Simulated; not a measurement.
# O8Mg2Na4Si2, r2SCAN: a self-consistent calculation at fixed positions

Program: an electronic-structure code (development build), plane waves with its own PAW datasets. The cell matches entry 2106243 of the Crystallography Open Database, at 1.027 times its volume per atom.

## Input

Lengths are in Å, energies in eV and positions fractional. Keys for the starting density, mixing and convergence are left out.

```yaml
crystal:
  lattice:
    - [7.07858899, 0.0, 0.0]
    - [0.0, 5.53371091, 0.0]
    - [0.00277493, 0.0, 5.30768041]
  atoms:
    - { symbol: O, position: [0.71678, 0.60026, 0.43548] }
    - { symbol: O, position: [0.21678, 0.39974, 0.93548] }
    - { symbol: O, position: [0.27791, 0.71452, 0.31204] }
    - { symbol: O, position: [0.77791, 0.28548, 0.81204] }
    - { symbol: Mg, position: [0.0, 0.18612, 0.0] }
    - { symbol: Mg, position: [0.5, 0.81388, 0.5] }
    - { symbol: O, position: [0.93827, 0.21182, 0.36245] }
    - { symbol: O, position: [0.43827, 0.78818, 0.86245] }
    - { symbol: O, position: [0.55832, 0.15553, 0.42645] }
    - { symbol: O, position: [0.05832, 0.84447, 0.92645] }
    - { symbol: Na, position: [0.49469, 0.18565, 0.98922] }
    - { symbol: Na, position: [0.99469, 0.81435, 0.48922] }
    - { symbol: Na, position: [0.7499, 0.6718, 0.98468] }
    - { symbol: Na, position: [0.2499, 0.3282, 0.48468] }
    - { symbol: Si, position: [0.24768, 0.68748, 0.00561] }
    - { symbol: Si, position: [0.74768, 0.31252, 0.50561] }
kpoints:
  mp_grid: { grid: [3, 3, 4], shift: [0.5, 0.5, 0.5] }
magnetization:
  spin_polarized: false
scf:
  occupations: { method: fermi_dirac, width: 0.0196 }
  lower_state_search: "off"
hamiltonian:
  pseudopotentials: { kind: paw }
  xc: r2scan
basis:
  ecutwfc: 500
```

## Result

- Free energy: -15655.9051 eV per cell, -978.4941 eV per atom (its zero depends on the PAW datasets)
- Energy extrapolated to zero smearing: -15655.9051 eV per cell
- Valence electrons: 112
- k-points at the start of the run: 12
- Spin: not polarised

Electrons near each atom are the smooth valence density's integral over a sphere (radii in Å: O 0.95, Mg 1.40, Na 1.40, Si 1.40). The spheres may overlap, only waves up to 11 Å⁻¹ are summed, and the values aren't ionic charges.

| Atom | Electrons |
|---|---|
| O 1 | 5.86 |
| O 2 | 5.86 |
| O 3 | 5.88 |
| O 4 | 5.88 |
| Mg 5 | 9.83 |
| Mg 6 | 9.83 |
| O 7 | 5.86 |
| O 8 | 5.86 |
| O 9 | 5.86 |
| O 10 | 5.86 |
| Na 11 | 8.43 |
| Na 12 | 8.43 |
| Na 13 | 8.35 |
| Na 14 | 8.35 |
| Si 15 | 6.96 |
| Si 16 | 6.96 |

Long-wave Fourier components of the smooth valence density, as its integral over the cell times exp(-iG·r), in electrons:

| h k l | d, Å | Re | Im |
|---|---|---|---|
| 0 1 0 | 5.534 | 0.91 | 0.00 |
| 1 1 0 | 4.360 | 1.22 | -5.56 |
| 1 -1 0 | 4.360 | -1.22 | 5.56 |
| 1 0 1 | 4.248 | 4.09 | -2.57 |
| 1 0 -1 | 4.245 | 8.88 | 0.46 |
| 0 1 1 | 3.830 | 0.07 | -7.28 |
| 0 1 -1 | 3.830 | -0.07 | -7.28 |
| 2 0 0 | 3.539 | 8.55 | 0.57 |
| 1 1 1 | 3.369 | 3.03 | -2.60 |
| 1 -1 1 | 3.369 | 3.03 | -2.60 |
| 1 1 -1 | 3.368 | 0.65 | -1.09 |
| 1 -1 -1 | 3.368 | 0.65 | -1.09 |
| 2 1 0 | 2.982 | 31.9 | 0.79 |
| 2 -1 0 | 2.982 | 31.9 | 0.79 |

This state isn't known to be the ground state.
